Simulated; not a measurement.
# Y4F12, a composed functional: a self-consistent calculation at fixed positions

Program: an electronic-structure code (development build), plane waves with its own PAW datasets. The cell is disordered. It was generated, and needn't be a real material.

## Input

Lengths are in Å, energies in eV and positions fractional. Keys for the starting density, mixing and convergence are left out.

```yaml
crystal:
  lattice:
    - [5.698116, -0.487129, 0.085189]
    - [0.31085, 6.174472, 0.354671]
    - [0.000986, 0.196175, 5.493352]
  atoms:
    - { symbol: "Y", position: [0.250087, 0.856473, 0.10754] }
    - { symbol: "Y", position: [0.036193, 0.402708, 0.89714] }
    - { symbol: "Y", position: [0.402455, 0.220887, 0.492656] }
    - { symbol: "Y", position: [0.753792, 0.864635, 0.788918] }
    - { symbol: F, position: [0.027586, 0.639209, 0.490085] }
    - { symbol: F, position: [0.549072, 0.206167, 0.918637] }
    - { symbol: F, position: [0.426771, 0.589949, 0.847427] }
    - { symbol: F, position: [0.470674, 0.414117, 0.079483] }
    - { symbol: F, position: [0.90918, 0.219845, 0.295094] }
    - { symbol: F, position: [0.513941, 0.704107, 0.448265] }
    - { symbol: F, position: [0.827362, 0.229758, 0.573077] }
    - { symbol: F, position: [0.678005, 0.121125, 0.169969] }
    - { symbol: F, position: [0.016652, 0.004416, 0.435918] }
    - { symbol: F, position: [0.205358, 0.829915, 0.57743] }
    - { symbol: F, position: [0.643483, 0.477619, 0.718055] }
    - { symbol: F, position: [0.766547, 0.876333, 0.241022] }
kpoints:
  mp_grid: { grid: [3, 3, 4], shift: [0.5, 0.0, 0.5] }
magnetization:
  spin_polarized: false
scf:
  occupations: { method: fermi_dirac }
  lower_state_search: "off"
hamiltonian:
  pseudopotentials: { kind: paw }
  xc:
    exchange: { pbe: { weight: 1.0, kappa: 0.996, mu: 0.141 } }
    correlation: lyp
basis:
  ecutwfc: 420
```

## Result

- Free energy: -24800.7097 eV per cell, -1550.0444 eV per atom (its zero depends on the PAW datasets)
- Energy extrapolated to zero smearing: -24800.5884 eV per cell
- Valence electrons: 128
- k-points at the start of the run: 18
- Spin: not polarised

Electrons near each atom are the smooth valence density's integral over a sphere (radii in Å: Y 1.40, F 0.96). The spheres may overlap, only waves up to 11 Å⁻¹ are summed, and the values aren't ionic charges.

| Atom | Electrons |
|---|---|
| Y 1 | 8.72 |
| Y 2 | 8.78 |
| Y 3 | 8.69 |
| Y 4 | 8.72 |
| F 5 | 6.71 |
| F 6 | 6.78 |
| F 7 | 6.81 |
| F 8 | 6.79 |
| F 9 | 6.84 |
| F 10 | 6.67 |
| F 11 | 6.80 |
| F 12 | 6.82 |
| F 13 | 6.78 |
| F 14 | 6.73 |
| F 15 | 6.79 |
| F 16 | 6.70 |

Long-wave Fourier components of the smooth valence density, as its integral over the cell times exp(-iG·r), in electrons:

| h k l | d, Å | Re | Im |
|---|---|---|---|
| 0 1 0 | 6.162 | 4.57 | -3.05 |
| 1 0 0 | 5.716 | -6.45 | 10.6 |
| 0 0 1 | 5.473 | -8.04 | 1.74 |
| 0 1 1 | 4.296 | -10.3 | -24.2 |
| 1 -1 0 | 4.266 | -2.29 | 3.72 |
| 1 1 0 | 4.119 | 22.5 | 8.92 |
| 1 0 1 | 3.983 | -13.9 | -5.10 |
| 1 0 -1 | 3.923 | -14.4 | 6.06 |
| 0 1 -1 | 3.914 | -4.55 | 10.8 |
| 1 -1 -1 | 3.455 | -7.40 | 2.82 |
| 1 1 1 | 3.413 | -1.17 | 6.89 |
| 1 -1 1 | 3.281 | 4.19 | 5.16 |
| 1 1 -1 | 3.180 | -8.67 | 11.4 |
| 0 2 0 | 3.081 | -12.9 | 4.39 |

This state isn't known to be the ground state.
